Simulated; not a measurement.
# NaBa2MgCl6, a composed functional: a self-consistent calculation at fixed positions

Program: an electronic-structure code (development build), plane waves with its own PAW datasets. The cell is a known structure type with other elements put in, at an estimated volume. It was generated, and needn't be a real material.

## Input

Lengths are in Å, energies in eV and positions fractional. Keys for the starting density, mixing and convergence are left out.

```yaml
crystal:
  lattice:
    - [0.0, 4.97675, 4.97675]
    - [4.97675, 0.0, 4.97675]
    - [4.97675, 4.97675, 0.0]
  atoms:
    - { symbol: Na, position: [0.5, 0.5, 0.5] }
    - { symbol: Ba, position: [0.25, 0.25, 0.25] }
    - { symbol: Ba, position: [0.75, 0.75, 0.75] }
    - { symbol: Mg, position: [0.0, 0.0, 0.0] }
    - { symbol: Cl, position: [0.776, 0.224, 0.224] }
    - { symbol: Cl, position: [0.224, 0.776, 0.224] }
    - { symbol: Cl, position: [0.224, 0.776, 0.776] }
    - { symbol: Cl, position: [0.776, 0.224, 0.776] }
    - { symbol: Cl, position: [0.224, 0.224, 0.776] }
    - { symbol: Cl, position: [0.776, 0.776, 0.224] }
kpoints:
  mp_grid: { grid: [2, 2, 2], shift: [0, 0, 0] }
magnetization:
  spin_polarized: false
scf:
  occupations: { method: fermi_dirac }
hamiltonian:
  pseudopotentials: { kind: paw }
  xc: { exchange: pbe, correlation: pbe, exx: { coeff: 0.439 } }
basis:
  ecutwfc: 420
```

## Result

The hybrid ran on the mesh above. Its free energy and density were then corrected to a 3×3×3 mesh, by adding the change that a PBE run showed between the two meshes.

- Free energy: -21829.3233 eV per cell, -2182.9323 eV per atom (its zero depends on the PAW datasets)
- Valence electrons: 81
- k-points at the start of the run: 3
- Spin: not polarised

Electrons near each atom are the smooth valence density's integral over a sphere (radii in Å: Na 1.40, Ba 1.40, Mg 1.40, Cl 1.28). The spheres may overlap, only waves up to 11 Å⁻¹ are summed, and the values aren't ionic charges.

| Atom | Electrons |
|---|---|
| Na 1 | 8.29 |
| Ba 2 | 7.29 |
| Ba 3 | 7.29 |
| Mg 4 | 10.12 |
| Cl 5 | 6.34 |
| Cl 6 | 6.34 |
| Cl 7 | 6.34 |
| Cl 8 | 6.34 |
| Cl 9 | 6.34 |
| Cl 10 | 6.34 |

Long-wave Fourier components of the smooth valence density, as its integral over the cell times exp(-iG·r), in electrons:

| h k l | d, Å | Re | Im |
|---|---|---|---|
| 0 0 1 | 5.747 | 6.52 | 0.00 |
| 0 1 0 | 5.747 | 6.52 | 0.00 |
| 1 0 0 | 5.747 | 6.52 | 0.00 |
| 1 1 1 | 5.747 | 6.52 | 0.00 |
| 0 1 1 | 4.977 | 15.3 | 0.00 |
| 1 0 1 | 4.977 | 15.3 | 0.00 |
| 1 1 0 | 4.977 | 15.3 | 0.00 |
| 0 1 -1 | 3.519 | 15.5 | 0.00 |
| 1 0 -1 | 3.519 | 15.5 | 0.00 |
| 1 1 2 | 3.519 | 15.5 | 0.00 |
| 1 2 1 | 3.519 | 15.5 | 0.00 |
| 1 -1 0 | 3.519 | 15.5 | 0.00 |
| 2 1 1 | 3.519 | 15.5 | 0.00 |
| 0 1 2 | 3.001 | -0.60 | 0.00 |

This state isn't known to be the ground state.
